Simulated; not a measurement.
# Ba2I2F2, Hartree-Fock: a self-consistent calculation at fixed positions

Program: an electronic-structure code (development build), plane waves with its own PAW datasets. The cell matches entry 9011175 of the Crystallography Open Database, at 1.012 times its volume per atom.

## Input

Lengths are in Å, energies in eV and positions fractional. Keys for the starting density, mixing and convergence are left out.

```yaml
crystal:
  lattice:
    - [4.672192, 0.0, 0.0]
    - [0.0, 4.672192, 0.0]
    - [0.0, 0.0, 7.993122]
  atoms:
    - { symbol: Ba, position: [0.25, 0.25, 0.1704] }
    - { symbol: Ba, position: [0.75, 0.75, 0.8296] }
    - { symbol: I, position: [0.25, 0.25, 0.6522] }
    - { symbol: I, position: [0.75, 0.75, 0.3478] }
    - { symbol: F, position: [0.75, 0.25, 0.0] }
    - { symbol: F, position: [0.25, 0.75, 0.0] }
kpoints:
  mp_grid: { grid: [2, 2, 1], shift: [0, 0, 0] }
magnetization:
  spin_polarized: false
scf:
  occupations: { method: gaussian, width: 0.0112 }
hamiltonian:
  pseudopotentials: { kind: paw }
  xc: hf
basis:
  ecutwfc: 420
```

## Result

The hybrid ran on the mesh above. Its free energy and density were then corrected to a 4×4×3 mesh, by adding the change that a PBE run showed between the two meshes.

- Free energy: -28278.4524 eV per cell, -4713.0754 eV per atom (its zero depends on the PAW datasets)
- Valence electrons: 68
- k-points at the start of the run: 3
- Spin: not polarised

Electrons near each atom are the smooth valence density's integral over a sphere (radii in Å: Ba 1.40, I 1.40, F 0.96). The spheres may overlap, only waves up to 11 Å⁻¹ are summed, and the values aren't ionic charges.

| Atom | Electrons |
|---|---|
| Ba 1 | 7.26 |
| Ba 2 | 7.26 |
| I 3 | 15.19 |
| I 4 | 15.19 |
| F 5 | 6.84 |
| F 6 | 6.84 |

Long-wave Fourier components of the smooth valence density, as its integral over the cell times exp(-iG·r), in electrons:

| h k l | d, Å | Re | Im |
|---|---|---|---|
| 0 0 1 | 7.993 | 3.48 | 0.00 |
| 0 1 1 | 4.034 | 11.5 | 0.00 |
| 0 1 -1 | 4.034 | -11.5 | 0.00 |
| 1 0 1 | 4.034 | 11.5 | 0.00 |
| 1 0 -1 | 4.034 | -11.5 | 0.00 |
| 0 0 2 | 3.997 | -1.35 | 0.00 |
| 1 1 0 | 3.304 | -18.1 | 0.00 |
| 1 -1 0 | 3.304 | 18.1 | 0.00 |
| 1 1 1 | 3.053 | 19.8 | 0.00 |
| 1 1 -1 | 3.053 | 19.8 | 0.00 |
| 1 -1 1 | 3.053 | -19.8 | 0.00 |
| 1 -1 -1 | 3.053 | -19.8 | 0.00 |
| 0 1 2 | 3.037 | -25.2 | 0.00 |
| 0 1 -2 | 3.037 | 25.2 | 0.00 |

This state isn't known to be the ground state.
